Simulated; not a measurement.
# Yb2C2N6H6, PBE: a self-consistent calculation at fixed positions

Program: an electronic-structure code (development build), plane waves with its own PAW datasets. The cell is strained, with displaced atoms. It was generated, and needn't be a real material.

## Input

Lengths are in Å, energies in eV and positions fractional. Keys for the starting density, mixing and convergence are left out.

```yaml
crystal:
  lattice:
    - [2.694616, 4.686086, 0.026991]
    - [-2.749363, 4.717688, -0.003418]
    - [0.038566, 0.017261, 6.833528]
  atoms:
    - { symbol: Yb, position: [0.004378, 0.998226, 0.991386] }
    - { symbol: Yb, position: [0.003911, 0.002776, 0.498769] }
    - { symbol: C, position: [0.336746, 0.330276, 0.243721] }
    - { symbol: C, position: [0.664127, 0.665395, 0.747745] }
    - { symbol: "N", position: [0.325131, 0.067299, 0.249074] }
    - { symbol: "N", position: [0.924788, 0.402119, 0.746672] }
    - { symbol: "N", position: [0.601843, 0.317276, 0.251306] }
    - { symbol: "N", position: [0.687388, 0.921279, 0.746084] }
    - { symbol: "N", position: [0.082515, 0.599654, 0.246174] }
    - { symbol: "N", position: [0.410331, 0.672035, 0.743004] }
    - { symbol: H, position: [0.524664, 0.903769, 0.25322] }
    - { symbol: H, position: [0.087716, 0.437596, 0.750711] }
    - { symbol: H, position: [0.560731, 0.520724, 0.248167] }
    - { symbol: H, position: [0.479282, 0.086075, 0.751858] }
    - { symbol: H, position: [0.906487, 0.564348, 0.251424] }
    - { symbol: H, position: [0.437715, 0.471854, 0.753041] }
kpoints:
  mp_grid: { grid: [4, 4, 3], shift: [0.5, 0.5, 0.5] }
magnetization:
  spin_polarized: false
scf:
  occupations: { method: fermi_dirac }
  lower_state_search: "off"
hamiltonian:
  pseudopotentials: { kind: paw }
  xc: pbe
basis:
  ecutwfc: 420
```

## Result

- Free energy: -30498.0892 eV per cell, -1906.1306 eV per atom (its zero depends on the PAW datasets)
- Energy extrapolated to zero smearing: -30498.0424 eV per cell
- Valence electrons: 92
- k-points at the start of the run: 24
- Spin: not polarised

Electrons near each atom are the smooth valence density's integral over a sphere (radii in Å: Yb 1.40, C 1.06, N 1.02, H 0.66). The spheres may overlap, only waves up to 11 Å⁻¹ are summed, and the values aren't ionic charges.

| Atom | Electrons |
|---|---|
| Yb 1 | 22.02 |
| Yb 2 | 22.02 |
| C 3 | 4.66 |
| C 4 | 4.79 |
| N 5 | 5.24 |
| N 6 | 5.31 |
| N 7 | 5.31 |
| N 8 | 5.22 |
| N 9 | 5.22 |
| N 10 | 5.37 |
| H 11 | 1.00 |
| H 12 | 1.02 |
| H 13 | 0.97 |
| H 14 | 0.95 |
| H 15 | 0.90 |
| H 16 | 0.95 |

Long-wave Fourier components of the smooth valence density, as its integral over the cell times exp(-iG·r), in electrons:

| h k l | d, Å | Re | Im |
|---|---|---|---|
| 0 0 1 | 6.833 | -0.26 | 1.00 |
| 0 1 0 | 4.735 | 32.6 | 0.02 |
| 1 1 0 | 4.702 | 32.6 | -1.13 |
| 1 0 0 | 4.687 | 32.3 | -0.75 |
| 0 1 -1 | 3.905 | 9.36 | -0.10 |
| 1 0 1 | 3.888 | -9.69 | 0.83 |
| 1 1 1 | 3.883 | 9.24 | 1.43 |
| 0 1 1 | 3.879 | -9.42 | 0.75 |
| 1 1 -1 | 3.864 | -9.52 | 0.11 |
| 1 0 -1 | 3.843 | 9.91 | -1.42 |
| 0 0 2 | 3.417 | 4.15 | 1.14 |
| 0 1 -2 | 2.780 | 36.4 | -2.45 |
| 1 0 2 | 2.777 | 36.6 | 1.01 |
| 1 1 2 | 2.771 | 36.4 | 1.16 |

This state isn't known to be the ground state.
